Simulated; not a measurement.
# Yb6Sb6, PBEsol: a self-consistent calculation at fixed positions

Program: an electronic-structure code (development build), plane waves with its own PAW datasets. The cell is a slab in vacuum. It was generated, and needn't be a real material.

## Input

Lengths are in Å, energies in eV and positions fractional. Keys for the starting density, mixing and convergence are left out.

```yaml
crystal:
  lattice:
    - [5.879668, 0.0, 0.0]
    - [-0.285191, -4.367606, 0.0]
    - [0.0, 0.0, 26.703692]
  atoms:
    - { symbol: Yb, position: [0.219867, 0.78446, 0.039294] }
    - { symbol: Yb, position: [0.708746, 0.272203, 0.112738] }
    - { symbol: Yb, position: [0.203602, 0.82264, 0.196877] }
    - { symbol: Yb, position: [0.686597, 0.416812, 0.269793] }
    - { symbol: Yb, position: [0.153783, 0.936496, 0.34733] }
    - { symbol: Yb, position: [0.635232, 0.492613, 0.426086] }
    - { symbol: Sb, position: [0.737577, 0.772024, 0.038793] }
    - { symbol: Sb, position: [0.200713, 0.318607, 0.111979] }
    - { symbol: Sb, position: [0.70784, 0.847618, 0.19138] }
    - { symbol: Sb, position: [0.193428, 0.379406, 0.272519] }
    - { symbol: Sb, position: [0.681737, 0.951916, 0.346902] }
    - { symbol: Sb, position: [0.115909, 0.459944, 0.424618] }
kpoints:
  mp_grid: { grid: [3, 4, 1], shift: [0.0, 0.5, 0.0] }
magnetization:
  spin_polarized: false
scf:
  occupations: { method: fermi_dirac }
  lower_state_search: "off"
hamiltonian:
  pseudopotentials: { kind: paw }
  xc: pbesol
basis:
  ecutwfc: 420
```

## Result

- Free energy: -120513.9926 eV per cell, -10042.8327 eV per atom (its zero depends on the PAW datasets)
- Energy extrapolated to zero smearing: -120513.5776 eV per cell
- Valence electrons: 234
- k-points at the start of the run: 6
- Spin: not polarised

Electrons near each atom are the smooth valence density's integral over a sphere (radii in Å: Yb 1.40, Sb 1.40). The spheres may overlap, only waves up to 11 Å⁻¹ are summed, and the values aren't ionic charges.

| Atom | Electrons |
|---|---|
| Yb 1 | 22.10 |
| Yb 2 | 22.15 |
| Yb 3 | 22.09 |
| Yb 4 | 22.13 |
| Yb 5 | 22.16 |
| Yb 6 | 22.05 |
| Sb 7 | 13.24 |
| Sb 8 | 13.35 |
| Sb 9 | 13.36 |
| Sb 10 | 13.39 |
| Sb 11 | 13.35 |
| Sb 12 | 13.22 |

Long-wave Fourier components of the smooth valence density, as its integral over the cell times exp(-iG·r), in electrons:

| h k l | d, Å | Re | Im |
|---|---|---|---|
| 0 0 1 | 26.704 | 18.4 | -159 |
| 0 0 2 | 13.352 | -17.0 | -3.64 |
| 0 0 3 | 8.901 | 19.8 | -49.3 |
| 0 0 4 | 6.676 | -14.6 | -12.4 |
| 1 0 0 | 5.867 | 2.94 | 1.51 |
| 1 0 1 | 5.731 | 4.57 | -9.52 |
| 1 0 -1 | 5.731 | 1.09 | -5.08 |
| 1 0 2 | 5.371 | -2.84 | 0.69 |
| 1 0 -2 | 5.371 | 0.71 | -0.67 |
| 0 0 5 | 5.341 | 13.0 | -30.4 |
| 1 0 3 | 4.899 | 11.7 | -8.65 |
| 1 0 -3 | 4.899 | 1.95 | -8.63 |
| 0 0 6 | 4.451 | -20.9 | -13.9 |
| 1 0 4 | 4.407 | -7.95 | -11.9 |

This state isn't known to be the ground state.
